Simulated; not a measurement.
# B4Ce2C4, PBE: a self-consistent calculation at fixed positions

Program: an electronic-structure code (development build), plane waves with its own PAW datasets. The cell is strained, with displaced atoms. It was generated, and needn't be a real material.

## Input

Lengths are in Å, energies in eV and positions fractional. Keys for the starting density, mixing and convergence are left out.

```yaml
crystal:
  lattice:
    - [5.281027, -0.010914, -0.048367]
    - [-0.010914, 5.214096, -0.012588]
    - [-0.034636, -0.009014, 3.784602]
  atoms:
    - { symbol: B, position: [0.369869, 0.884772, 0.518375] }
    - { symbol: B, position: [0.142218, 0.391177, 0.489692] }
    - { symbol: B, position: [0.611103, 0.120886, 0.484589] }
    - { symbol: B, position: [0.8479, 0.630539, 0.512164] }
    - { symbol: Ce, position: [0.992709, 0.006528, 0.98475] }
    - { symbol: Ce, position: [0.489542, 0.498917, 0.992215] }
    - { symbol: C, position: [0.144273, 0.673207, 0.511696] }
    - { symbol: C, position: [0.303914, 0.158831, 0.490877] }
    - { symbol: C, position: [0.800391, 0.314099, 0.500753] }
    - { symbol: C, position: [0.674923, 0.811576, 0.507047] }
kpoints:
  mp_grid: { grid: [4, 4, 5], shift: [0.0, 0.5, 0.5] }
magnetization:
  spin_polarized: true
scf:
  occupations: { method: fermi_dirac, width: 0.0399 }
hamiltonian:
  pseudopotentials: { kind: paw }
  xc: pbe
basis:
  ecutwfc: 420
```

## Result

- Free energy: -14780.4229 eV per cell, -1478.0423 eV per atom (its zero depends on the PAW datasets)
- Energy extrapolated to zero smearing: -14780.4013 eV per cell
- Valence electrons: 52
- k-points at the start of the run: 40
- Spin: collinear
- Total spin moment of the cell: about 0.9 μB

Electrons near each atom are the smooth valence density's integral over a sphere (radii in Å: B 1.15, Ce 1.40, C 1.06). The spheres may overlap, only waves up to 11 Å⁻¹ are summed, and the values aren't ionic charges. The spin moments are the program's own, from other spheres that don't overlap.

| Atom | Electrons | Spin moment, μB |
|---|---|---|
| B 1 | 3.91 | 0.00 |
| B 2 | 3.88 | 0.00 |
| B 3 | 4.03 | 0.00 |
| B 4 | 4.26 | 0.00 |
| Ce 5 | 9.48 | 0.34 |
| Ce 6 | 9.49 | 0.39 |
| C 7 | 4.38 | 0.00 |
| C 8 | 4.47 | 0.00 |
| C 9 | 4.27 | -0.01 |
| C 10 | 4.51 | 0.00 |

Long-wave Fourier components of the smooth valence density, as its integral over the cell times exp(-iG·r), in electrons:

| h k l | d, Å | Re | Im |
|---|---|---|---|
| 1 0 0 | 5.280 | -0.06 | 0.09 |
| 0 1 0 | 5.214 | 0.22 | -0.06 |
| 0 0 1 | 3.784 | -6.29 | 1.20 |
| 1 -1 0 | 3.718 | 7.30 | -0.21 |
| 1 1 0 | 3.702 | 6.41 | 0.42 |
| 1 0 -1 | 3.103 | 0.04 | -0.72 |
| 0 1 -1 | 3.070 | 0.52 | -0.59 |
| 0 1 1 | 3.055 | -0.89 | -0.36 |
| 1 0 1 | 3.050 | -0.08 | -0.03 |
| 1 1 -1 | 2.668 | 11.3 | -0.31 |
| 1 -1 -1 | 2.665 | 10.7 | 1.00 |
| 2 0 0 | 2.640 | 1.27 | -0.46 |
| 1 -1 1 | 2.640 | 10.4 | 1.68 |
| 1 1 1 | 2.625 | 11.1 | 0.89 |

This state isn't known to be the ground state. An open f shell has many self-consistent states, and a run often ends in a higher one.
